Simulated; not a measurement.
# Si4Ce2Mn2, PBE +U: a self-consistent calculation at fixed positions

Program: an electronic-structure code (development build), plane waves with its own PAW datasets. The cell is strained, with displaced atoms. It was generated, and needn't be a real material.

## Input

Lengths are in Å, energies in eV and positions fractional. Keys for the starting density, mixing and convergence are left out.

```yaml
crystal:
  lattice:
    - [4.005798, -0.017696, 0.032424]
    - [2.04061, -8.78125, -0.073776]
    - [-0.031818, -0.041438, -4.076524]
  atoms:
    - { symbol: Si, position: [0.478528, 0.079646, 0.803955] }
    - { symbol: Si, position: [0.520497, 0.936577, 0.223307] }
    - { symbol: Ce, position: [0.082207, 0.797569, 0.74356] }
    - { symbol: Ce, position: [0.902576, 0.214848, 0.279356] }
    - { symbol: Si, position: [0.327467, 0.351935, 0.755355] }
    - { symbol: Si, position: [0.711978, 0.640433, 0.262751] }
    - { symbol: Mn, position: [0.687577, 0.503708, 0.775834] }
    - { symbol: Mn, position: [0.268979, 0.508867, 0.268797] }
kpoints:
  mp_grid: { grid: [5, 2, 5], shift: [0.0, 0.0, 0.5] }
magnetization:
  spin_polarized: false
scf:
  occupations: { method: cold, width: 0.0107 }
hamiltonian:
  pseudopotentials: { kind: paw }
  xc: pbe
  hubbard:
    projectors: all-electron-ortho-atomic
    sites:
      - { species: Ce, l: f, u_eff: 3.38 }
      - { species: Mn, l: d, u_eff: 1.66 }
basis:
  ecutwfc: 420
```

## Result

- Free energy: -23488.7242 eV per cell, -2936.0905 eV per atom (its zero depends on the PAW datasets)
- Energy extrapolated to zero smearing: -23488.7241 eV per cell
- Valence electrons: 70
- k-points at the start of the run: 26
- Spin: not polarised

Electrons near each atom are the smooth valence density's integral over a sphere (radii in Å: Si 1.40, Ce 1.40, Mn 1.40). The spheres may overlap, only waves up to 11 Å⁻¹ are summed, and the values aren't ionic charges.

| Atom | Electrons |
|---|---|
| Si 1 | 3.69 |
| Si 2 | 3.61 |
| Ce 3 | 9.29 |
| Ce 4 | 9.32 |
| Si 5 | 3.76 |
| Si 6 | 3.75 |
| Mn 7 | 14.84 |
| Mn 8 | 14.85 |

Eigenvalues of the Hubbard occupation matrices (for one spin):

- Ce 3 4f: 0.02 0.03 0.04 0.04 0.05 0.06 0.21
- Ce 4 4f: 0.02 0.02 0.03 0.03 0.03 0.04 0.28
- Mn 7 3d: 0.50 0.53 0.58 0.68 0.74
- Mn 8 3d: 0.52 0.57 0.58 0.67 0.69

Long-wave Fourier components of the smooth valence density, as its integral over the cell times exp(-iG·r), in electrons:

| h k l | d, Å | Re | Im |
|---|---|---|---|
| 0 1 0 | 8.771 | -21.2 | 0.49 |
| 0 2 0 | 4.385 | 14.0 | -1.34 |
| 0 0 1 | 4.075 | -0.03 | -0.07 |
| 1 1 0 | 3.912 | 10.5 | 1.10 |
| 1 0 0 | 3.897 | -0.08 | -0.13 |
| 0 1 1 | 3.725 | -7.12 | 0.96 |
| 0 1 -1 | 3.667 | 7.13 | 0.05 |
| 1 2 0 | 3.318 | -10.5 | -0.24 |
| 1 -1 0 | 3.291 | 2.38 | 0.12 |
| 0 2 1 | 3.016 | -3.84 | 0.19 |
| 0 2 -1 | 2.955 | 7.09 | 0.28 |
| 0 3 0 | 2.924 | -23.9 | 3.22 |
| 1 0 -1 | 2.845 | 11.2 | 4.84 |
| 1 1 -1 | 2.838 | -12.3 | -4.24 |

This state isn't known to be the ground state.
